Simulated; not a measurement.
# S2Si2U2, B3LYP: a self-consistent calculation at fixed positions

Program: an electronic-structure code (development build), plane waves with its own PAW datasets. The cell matches entry 1537525 of the Crystallography Open Database, at 1.005 times its volume per atom.

## Input

Lengths are in Å, energies in eV and positions fractional. Keys for the starting density, mixing and convergence are left out.

```yaml
crystal:
  lattice:
    - [3.773611, 0.0, 0.0]
    - [0.0, 3.773611, 0.0]
    - [0.0, 0.0, 8.29954]
  atoms:
    - { symbol: S, position: [0.0, 0.0, 0.0], spin: 0.0 }
    - { symbol: S, position: [0.5, 0.5, 0.0], spin: 0.0 }
    - { symbol: Si, position: [0.0, 0.5, 0.635], spin: 0.0 }
    - { symbol: Si, position: [0.5, 0.0, 0.365], spin: 0.0 }
    - { symbol: U, position: [0.0, 0.5, 0.284], spin: 2.0 }
    - { symbol: U, position: [0.5, 0.0, 0.716], spin: -2.0 }
kpoints:
  mp_grid: { grid: [5, 5, 2], shift: [0, 0, 0] }
magnetization:
  spin_polarized: true
scf:
  occupations: { method: fermi_dirac, width: 0.0669 }
hamiltonian:
  pseudopotentials: { kind: paw }
  xc: b3lyp
basis:
  ecutwfc: 420
```

## Result

- Free energy: -31295.6164 eV per cell, -5215.9361 eV per atom (its zero depends on the PAW datasets)
- Energy extrapolated to zero smearing: -31295.6131 eV per cell
- Valence electrons: 48
- k-points at the start of the run: 12
- Spin: collinear
- Total spin moment of the cell: about 0.0 μB

Electrons near each atom are the smooth valence density's integral over a sphere (radii in Å: S 1.32, Si 1.40, U 1.40). The spheres may overlap, only waves up to 11 Å⁻¹ are summed, and the values aren't ionic charges. The spin moments are the program's own, from other spheres that don't overlap.

| Atom | Electrons | Spin moment, μB |
|---|---|---|
| S 1 | 5.28 | 0.00 |
| S 2 | 5.28 | 0.00 |
| Si 3 | 3.64 | 0.05 |
| Si 4 | 3.64 | -0.04 |
| U 5 | 10.96 | 1.79 |
| U 6 | 10.96 | -1.77 |

Long-wave Fourier components of the smooth valence density, as the integral over the cell of the density times exp(-iG·r), in electrons:

| h k l | d, Å | Re | Im |
|---|---|---|---|
| 0 0 1 | 8.300 | 0.98 | 0.00 |
| 0 0 2 | 4.150 | -7.86 | 0.00 |
| 0 1 1 | 3.435 | -0.01 | 10.5 |
| 0 1 -1 | 3.435 | 0.01 | -10.5 |
| 1 0 1 | 3.435 | -0.01 | -10.5 |
| 1 0 -1 | 3.435 | 0.01 | 10.5 |
| 0 1 2 | 2.792 | -0.01 | -2.15 |
| 0 1 -2 | 2.792 | 0.00 | 2.15 |
| 1 0 2 | 2.792 | -0.02 | 2.16 |
| 1 0 -2 | 2.792 | 0.00 | -2.15 |
| 0 0 3 | 2.767 | 11.8 | 0.00 |
| 1 1 0 | 2.668 | -5.91 | 0.00 |
| 1 -1 0 | 2.668 | -5.91 | 0.00 |
| 1 1 1 | 2.540 | 6.12 | 0.01 |

This state isn't known to be the ground state. An open f shell has many self-consistent states, and a run often ends in a higher one.
